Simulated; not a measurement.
# Ba2B2O6Mg, r2SCAN: a self-consistent calculation at fixed positions

Program: an electronic-structure code (development build), plane waves with its own PAW datasets. The cell is strained, with displaced atoms. It was generated, and needn't be a real material.

## Input

Lengths are in Å, energies in eV and positions fractional. Keys for the starting density, mixing and convergence are left out.

```yaml
crystal:
  lattice:
    - [2.650411, 4.589676, -0.006127]
    - [-2.588386, 4.553866, -0.029347]
    - [0.003257, -3.068956, 5.446092]
  atoms:
    - { symbol: Ba, position: [0.230135, 0.230075, 0.67738] }
    - { symbol: Ba, position: [0.768912, 0.774139, 0.324314] }
    - { symbol: B, position: [0.411576, 0.412883, 0.229212] }
    - { symbol: B, position: [0.588517, 0.587036, 0.767526] }
    - { symbol: O, position: [0.27077, 0.710012, 0.231037] }
    - { symbol: O, position: [0.251551, 0.258532, 0.218921] }
    - { symbol: O, position: [0.708642, 0.256476, 0.227669] }
    - { symbol: O, position: [0.732953, 0.291664, 0.772646] }
    - { symbol: O, position: [0.294082, 0.737449, 0.769495] }
    - { symbol: O, position: [0.73871, 0.739455, 0.772882] }
    - { symbol: Mg, position: [0.001598, 0.999329, 0.00028] }
kpoints:
  mp_grid: { grid: [4, 4, 4], shift: [0.0, 0.5, 0.0] }
magnetization:
  spin_polarized: false
scf:
  occupations: { method: fermi_dirac }
  lower_state_search: "off"
hamiltonian:
  pseudopotentials: { kind: paw }
  xc: r2scan
basis:
  ecutwfc: 500
```

## Result

- Free energy: -17597.2085 eV per cell, -1599.7462 eV per atom (its zero depends on the PAW datasets)
- Energy extrapolated to zero smearing: -17597.2085 eV per cell
- Valence electrons: 72
- k-points at the start of the run: 32
- Spin: not polarised

Electrons near each atom are the smooth valence density's integral over a sphere (radii in Å: Ba 1.40, B 1.15, O 0.95, Mg 1.40). The spheres may overlap, only waves up to 11 Å⁻¹ are summed, and the values aren't ionic charges.

| Atom | Electrons |
|---|---|
| Ba 1 | 7.44 |
| Ba 2 | 7.44 |
| B 3 | 5.51 |
| B 4 | 5.72 |
| O 5 | 5.96 |
| O 6 | 5.91 |
| O 7 | 5.95 |
| O 8 | 5.96 |
| O 9 | 5.96 |
| O 10 | 5.94 |
| Mg 11 | 9.62 |

Long-wave Fourier components of the smooth valence density, as the integral over the cell of the density times exp(-iG·r), in electrons:

| h k l | d, Å | Re | Im |
|---|---|---|---|
| 0 0 1 | 5.434 | 7.88 | 0.08 |
| 1 1 -1 | 4.411 | 3.65 | -0.06 |
| 1 0 0 | 4.407 | 1.90 | -0.05 |
| 0 1 0 | 4.341 | 2.62 | 0.01 |
| 1 0 -1 | 3.981 | 9.49 | 0.07 |
| 1 1 0 | 3.974 | 9.53 | -0.41 |
| 0 1 -1 | 3.971 | 9.50 | -0.05 |
| 1 1 -2 | 3.054 | 1.13 | -0.09 |
| 1 0 1 | 3.048 | 1.68 | -0.42 |
| 0 1 1 | 3.009 | 1.62 | -0.81 |
| 0 0 2 | 2.717 | -23.2 | -0.40 |
| 0 1 -2 | 2.659 | 18.3 | -0.15 |
| 2 1 -1 | 2.650 | 6.11 | -0.55 |
| 1 0 -2 | 2.650 | 18.7 | -0.06 |

This state isn't known to be the ground state.
